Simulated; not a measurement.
# SBeO4, PBE: a self-consistent calculation at fixed positions

Program: an electronic-structure code (development build), plane waves with its own PAW datasets. The cell is strained, with displaced atoms. It was generated, and needn't be a real material.

## Input

Lengths are in Å, energies in eV and positions fractional. Keys for the starting density, mixing and convergence are left out.

```yaml
crystal:
  lattice:
    - [0.021058, 4.499962, -0.019639]
    - [4.601677, 0.021058, -0.050321]
    - [2.350033, 2.275601, -3.514286]
  atoms:
    - { symbol: S, position: [0.025353, 0.006572, 0.969705] }
    - { symbol: Be, position: [0.772832, 0.239635, 0.470357] }
    - { symbol: O, position: [0.387247, 0.995659, 0.696633] }
    - { symbol: O, position: [0.996049, 0.123742, 0.221705] }
    - { symbol: O, position: [0.912278, 0.268517, 0.714324] }
    - { symbol: O, position: [0.784091, 0.65987, 0.230618] }
kpoints:
  mp_grid: { grid: [5, 5, 5], shift: [0.5, 0.0, 0.0] }
magnetization:
  spin_polarized: false
scf:
  occupations: { method: fermi_dirac }
  lower_state_search: "off"
hamiltonian:
  pseudopotentials: { kind: paw }
  xc: pbe
basis:
  ecutwfc: 420
```

## Result

- Free energy: -3264.8727 eV per cell, -544.1455 eV per atom (its zero depends on the PAW datasets)
- Energy extrapolated to zero smearing: -3264.8727 eV per cell
- Valence electrons: 32
- k-points at the start of the run: 63
- Spin: not polarised

Electrons near each atom are the smooth valence density's integral over a sphere (radii in Å: S 1.32, Be 1.31, O 0.95). The spheres may overlap, only waves up to 11 Å⁻¹ are summed, and the values aren't ionic charges.

| Atom | Electrons |
|---|---|
| S 1 | 9.74 |
| Be 2 | 5.08 |
| O 3 | 5.92 |
| O 4 | 6.02 |
| O 5 | 5.94 |
| O 6 | 6.08 |

Long-wave Fourier components of the smooth valence density, as the integral over the cell of the density times exp(-iG·r), in electrons:

| h k l | d, Å | Re | Im |
|---|---|---|---|
| 0 1 1 | 3.877 | 7.18 | 5.52 |
| 0 1 0 | 3.799 | 8.44 | -5.03 |
| 1 0 1 | 3.793 | 9.91 | -4.96 |
| 1 0 0 | 3.764 | 9.66 | 4.65 |
| 0 0 1 | 3.479 | 0.85 | 0.11 |
| 1 1 1 | 3.232 | 5.05 | 0.80 |
| 1 -1 0 | 3.202 | 1.94 | 0.65 |
| 1 1 2 | 2.393 | -1.07 | 10.0 |
| 1 -1 -1 | 2.367 | 4.29 | 9.98 |
| 1 -1 1 | 2.345 | 3.10 | -9.75 |
| 1 1 0 | 2.342 | -0.47 | -9.81 |
| 0 2 1 | 2.300 | -6.89 | 0.43 |
| 2 0 1 | 2.250 | -3.60 | 0.01 |
| 0 1 2 | 2.089 | -3.28 | 0.29 |

This state isn't known to be the ground state.
